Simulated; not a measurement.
# O6Sc2Pt2, a composed functional: a self-consistent calculation at fixed positions

Program: an electronic-structure code (development build), plane waves with its own PAW datasets. The cell is a known structure type with other elements put in, then strained and with its atoms displaced. It was generated, and needn't be a real material.

## Input

Lengths are in Å, energies in eV and positions fractional. Keys for the starting density, mixing and convergence are left out.

```yaml
crystal:
  lattice:
    - [3.114161, -0.032193, -0.024067]
    - [1.608166, -4.902512, -0.002445]
    - [0.056607, 0.014213, -7.237966]
  atoms:
    - { symbol: O, position: [0.930927, 0.196751, 0.729303] }
    - { symbol: O, position: [0.08973, 0.866311, 0.23682] }
    - { symbol: Sc, position: [0.216131, 0.489956, 0.7471] }
    - { symbol: Sc, position: [0.741948, 0.491251, 0.254952] }
    - { symbol: O, position: [0.634603, 0.741876, 0.951854] }
    - { symbol: O, position: [0.336349, 0.251519, 0.458482] }
    - { symbol: O, position: [0.350374, 0.244076, 0.05414] }
    - { symbol: O, position: [0.679863, 0.753047, 0.54209] }
    - { symbol: Pt, position: [0.974253, 0.984018, 0.00016] }
    - { symbol: Pt, position: [0.971645, 0.011229, 0.503535] }
kpoints:
  mp_grid: { grid: [6, 4, 3], shift: [0.5, 0.0, 0.5] }
magnetization:
  spin_polarized: false
scf:
  occupations: { method: fermi_dirac }
  lower_state_search: "off"
hamiltonian:
  pseudopotentials: { kind: paw }
  xc: { exchange: { slater: 0.11, rpbe: 0.89 }, correlation: lda }
basis:
  ecutwfc: 420
```

## Result

- Free energy: -32925.5958 eV per cell, -3292.5596 eV per atom (its zero depends on the PAW datasets)
- Energy extrapolated to zero smearing: -32925.4893 eV per cell
- Valence electrons: 94
- k-points at the start of the run: 36
- Spin: not polarised

Electrons near each atom are the smooth valence density's integral over a sphere (radii in Å: O 0.95, Sc 1.40, Pt 1.40). The spheres may overlap, only waves up to 11 Å⁻¹ are summed, and the values aren't ionic charges.

| Atom | Electrons |
|---|---|
| O 1 | 5.85 |
| O 2 | 5.86 |
| Sc 3 | 9.69 |
| Sc 4 | 9.42 |
| O 5 | 5.79 |
| O 6 | 5.81 |
| O 7 | 5.73 |
| O 8 | 5.80 |
| Pt 9 | 17.81 |
| Pt 10 | 17.97 |

Long-wave Fourier components of the smooth valence density, as its integral over the cell times exp(-iG·r), in electrons:

| h k l | d, Å | Re | Im |
|---|---|---|---|
| 0 0 1 | 7.237 | -0.95 | 0.13 |
| 0 1 0 | 4.886 | 17.3 | -1.66 |
| 0 1 -1 | 4.057 | -2.55 | 4.87 |
| 0 1 1 | 4.042 | 3.13 | 1.69 |
| 0 0 2 | 3.619 | 17.1 | -2.77 |
| 1 1 0 | 2.985 | 12.4 | 1.59 |
| 1 0 0 | 2.949 | 19.9 | 3.11 |
| 0 1 -2 | 2.914 | 30.1 | 3.75 |
| 0 1 2 | 2.902 | 27.2 | 0.25 |
| 1 1 1 | 2.772 | -3.84 | -1.96 |
| 1 0 1 | 2.746 | 2.03 | 1.07 |
| 1 1 -1 | 2.746 | 5.24 | 3.93 |
| 1 0 -1 | 2.716 | -4.70 | -3.13 |
| 0 2 0 | 2.443 | 8.57 | 2.76 |

This state isn't known to be the ground state.
